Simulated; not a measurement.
# KCeO2, PBE +U with spin-orbit coupling: a self-consistent calculation at fixed positions

Program: an electronic-structure code (development build), plane waves with its own PAW datasets. The cell is a known structure type with other elements put in, then strained and with its atoms displaced. It was generated, and needn't be a real material.

## Input

Lengths are in Å, energies in eV and positions fractional. Keys for the starting density, mixing and convergence are left out.

```yaml
crystal:
  lattice:
    - [3.661077, -0.006502, 0.003133]
    - [-1.827134, 1.063045, 6.168872]
    - [1.836169, -3.176229, 0.00047]
  atoms:
    - { symbol: K, position: [0.010581, 0.01755, 0.959781] }
    - { symbol: Ce, position: [0.563286, 0.512856, 0.490915], spin: 1, spin_axis: [0.50048, -0.86575, 0.00013] }
    - { symbol: O, position: [0.301098, 0.688916, 0.155577] }
    - { symbol: O, position: [0.82157, 0.270387, 0.75505] }
kpoints:
  mp_grid: { grid: [6, 3, 6], shift: [0.5, 0.5, 0.0] }
magnetization:
  noncollinear: true
  spin_orbit: true
scf:
  occupations: { method: fermi_dirac }
hamiltonian:
  pseudopotentials: { kind: paw_fr }
  xc: pbe
  hubbard:
    sites: [{ species: Ce, l: f, u_eff: 4.77 }]
    projectors: all-electron-ortho-atomic
basis:
  ecutwfc: 420
```

## Result

- Free energy: -9258.4728 eV per cell, -2314.6182 eV per atom (its zero depends on the PAW datasets)
- Energy extrapolated to zero smearing: -9258.4728 eV per cell
- Valence electrons: 33
- k-points at the start of the run: 108
- Spin: spinor wavefunctions
- Total spin moment of the cell: about (0.0, -0.4, 0.4) μB

Electrons near each atom are the smooth valence density's integral over a sphere (radii in Å: K 1.40, Ce 1.40, O 0.95). The spheres may overlap, only waves up to 11 Å⁻¹ are summed, and the values aren't ionic charges. The spin moments are the program's own, under a smooth weight round each atom that overlaps its neighbours', so an atom can show some of a neighbour's spin and they needn't add up to the total.

| Atom | Electrons | Spin moment (x, y, z), μB |
|---|---|---|
| K 1 | 7.95 | 0.00, 0.00, 0.00 |
| Ce 2 | 9.40 | 0.02, -0.40, 0.38 |
| O 3 | 5.68 | 0.00, 0.00, 0.00 |
| O 4 | 5.60 | 0.00, 0.01, -0.01 |

Eigenvalues of the Hubbard occupation matrices (spin and orbital together):

- Ce 2 4f: 0.00 0.01 0.01 0.01 0.01 0.01 0.01 0.01 0.02 0.02 0.02 0.03 0.03 0.99

Long-wave Fourier components of the smooth valence density, as its integral over the cell times exp(-iG·r), in electrons:

| h k l | d, Å | Re | Im |
|---|---|---|---|
| 0 1 0 | 6.170 | -4.56 | -0.53 |
| 1 -1 1 | 3.130 | -0.86 | 3.05 |
| 0 0 1 | 3.127 | 2.98 | 1.85 |
| 1 0 0 | 3.122 | 1.27 | 1.34 |
| 0 2 0 | 3.085 | 2.02 | -3.98 |
| 1 0 1 | 3.005 | 0.88 | 0.27 |
| 0 1 -1 | 3.002 | 0.29 | -1.03 |
| 1 -1 0 | 2.994 | 1.63 | 3.19 |
| 1 -2 1 | 2.617 | 15.4 | -1.81 |
| 0 1 1 | 2.616 | 14.4 | 3.33 |
| 1 1 0 | 2.615 | 15.2 | -4.45 |
| 1 1 1 | 2.412 | 5.73 | 1.64 |
| 0 2 -1 | 2.410 | 2.15 | -1.18 |
| 1 -2 0 | 2.404 | 3.67 | -0.69 |

This state isn't known to be the ground state. An open f shell has many self-consistent states, and a run often ends in a higher one.
